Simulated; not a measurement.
# P30Sn10, r2SCAN: a self-consistent calculation at fixed positions

Program: an electronic-structure code (development build), plane waves with its own PAW datasets. The cell is a slab in vacuum. It was generated, and needn't be a real material.

## Input

Lengths are in Å, energies in eV and positions fractional. Keys for the starting density, mixing and convergence are left out.

```yaml
crystal:
  lattice:
    - [5.416619, 0.0, 0.0]
    - [0.674609, -5.785619, 0.0]
    - [0.0, 0.0, 35.496563]
  atoms:
    - { symbol: P, position: [0.862047, 0.361234, 0.120257] }
    - { symbol: P, position: [0.910186, 0.504666, 0.269333] }
    - { symbol: P, position: [0.953086, 0.640648, 0.422911] }
    - { symbol: P, position: [0.03115, 0.79279, 0.571142] }
    - { symbol: P, position: [0.062345, 0.909281, 0.725473] }
    - { symbol: P, position: [0.295804, 0.893409, 0.119293] }
    - { symbol: P, position: [0.368929, 0.044322, 0.271994] }
    - { symbol: P, position: [0.392313, 0.165134, 0.421297] }
    - { symbol: P, position: [0.473478, 0.316093, 0.570879] }
    - { symbol: P, position: [0.51501, 0.450125, 0.723363] }
    - { symbol: P, position: [0.785438, 0.824799, 0.03816] }
    - { symbol: P, position: [0.859823, 0.981682, 0.189683] }
    - { symbol: P, position: [0.926083, 0.09482, 0.337707] }
    - { symbol: P, position: [0.985293, 0.245452, 0.494656] }
    - { symbol: P, position: [0.04122, 0.374237, 0.64537] }
    - { symbol: P, position: [0.194133, 0.754037, 0.029232] }
    - { symbol: P, position: [0.249612, 0.908803, 0.182131] }
    - { symbol: P, position: [0.314096, 0.033245, 0.332014] }
    - { symbol: P, position: [0.36767, 0.199295, 0.482658] }
    - { symbol: P, position: [0.441399, 0.319051, 0.637449] }
    - { symbol: P, position: [0.22561, 0.334106, 0.111352] }
    - { symbol: P, position: [0.32503, 0.426601, 0.265028] }
    - { symbol: P, position: [0.343121, 0.585252, 0.413829] }
    - { symbol: P, position: [0.417447, 0.72372, 0.569197] }
    - { symbol: P, position: [0.456099, 0.87454, 0.718621] }
    - { symbol: P, position: [0.752359, 0.233046, 0.026134] }
    - { symbol: P, position: [0.798126, 0.378322, 0.178354] }
    - { symbol: P, position: [0.869593, 0.500685, 0.333521] }
    - { symbol: P, position: [0.923543, 0.640324, 0.482803] }
    - { symbol: P, position: [0.973609, 0.788132, 0.631707] }
    - { symbol: Sn, position: [0.261192, 0.306927, 0.039032] }
    - { symbol: Sn, position: [0.32497, 0.442198, 0.189017] }
    - { symbol: Sn, position: [0.374434, 0.556321, 0.338336] }
    - { symbol: Sn, position: [0.433097, 0.71544, 0.493723] }
    - { symbol: Sn, position: [0.5022, 0.842844, 0.646829] }
    - { symbol: Sn, position: [0.774332, 0.83222, 0.111046] }
    - { symbol: Sn, position: [0.842753, 0.977905, 0.262414] }
    - { symbol: Sn, position: [0.903161, 0.120903, 0.415086] }
    - { symbol: Sn, position: [0.96454, 0.269213, 0.565542] }
    - { symbol: Sn, position: [0.013582, 0.392647, 0.714324] }
kpoints:
  mp_grid: { grid: [4, 3, 1], shift: [0.5, 0.5, 0.0] }
magnetization:
  spin_polarized: false
scf:
  occupations: { method: cold, width: 0.0133 }
  lower_state_search: "off"
hamiltonian:
  pseudopotentials: { kind: paw }
  xc: r2scan
basis:
  ecutwfc: 500
```

## Result

- Free energy: -83154.7612 eV per cell, -2078.8690 eV per atom (its zero depends on the PAW datasets)
- Energy extrapolated to zero smearing: -83154.7610 eV per cell
- Valence electrons: 290
- k-points at the start of the run: 6
- Spin: not polarised

Electrons near each atom are the smooth valence density's integral over a sphere (radii in Å: P 1.39, Sn 1.40). The spheres may overlap, only waves up to 11 Å⁻¹ are summed, and the values aren't ionic charges.

| Atom | Electrons |
|---|---|
| P 1 | 5.03 |
| P 2 | 4.54 |
| P 3 | 4.80 |
| P 4 | 4.81 |
| P 5 | 4.38 |
| P 6 | 4.47 |
| P 7 | 4.77 |
| P 8 | 4.57 |
| P 9 | 4.48 |
| P 10 | 4.21 |
| P 11 | 4.44 |
| P 12 | 4.70 |
| P 13 | 4.69 |
| P 14 | 4.77 |
| P 15 | 4.63 |
| P 16 | 4.33 |
| P 17 | 4.71 |
| P 18 | 4.82 |
| P 19 | 4.76 |
| P 20 | 4.54 |
| P 21 | 4.76 |
| P 22 | 4.67 |
| P 23 | 4.60 |
| P 24 | 4.70 |
| P 25 | 4.51 |
| P 26 | 4.20 |
| P 27 | 4.75 |
| P 28 | 4.54 |
| P 29 | 4.68 |
| P 30 | 4.58 |
| Sn 31 | 12.16 |
| Sn 32 | 12.18 |
| Sn 33 | 12.20 |
| Sn 34 | 12.15 |
| Sn 35 | 12.19 |
| Sn 36 | 12.19 |
| Sn 37 | 12.23 |
| Sn 38 | 12.16 |
| Sn 39 | 12.21 |
| Sn 40 | 12.17 |

Long-wave Fourier components of the smooth valence density, as its integral over the cell times exp(-iG·r), in electrons:

| h k l | d, Å | Re | Im |
|---|---|---|---|
| 0 0 1 | 35.497 | -60.2 | -58.4 |
| 0 0 2 | 17.748 | -2.41 | -61.5 |
| 0 0 3 | 11.832 | 21.2 | -21.9 |
| 0 0 4 | 8.874 | 3.64 | 0.13 |
| 0 0 5 | 7.099 | -14.6 | -9.78 |
| 0 0 6 | 5.916 | 1.41 | -14.0 |
| 0 1 0 | 5.786 | -9.21 | -8.86 |
| 0 1 1 | 5.710 | 0.34 | -7.32 |
| 0 1 -1 | 5.710 | 7.97 | 2.40 |
| 0 1 2 | 5.501 | 5.28 | -0.74 |
| 0 1 -2 | 5.501 | -2.06 | -3.35 |
| 1 0 0 | 5.380 | 14.3 | -17.7 |
| 1 0 1 | 5.319 | -0.15 | 1.47 |
| 1 0 -1 | 5.319 | -0.67 | 6.36 |

This state isn't known to be the ground state.
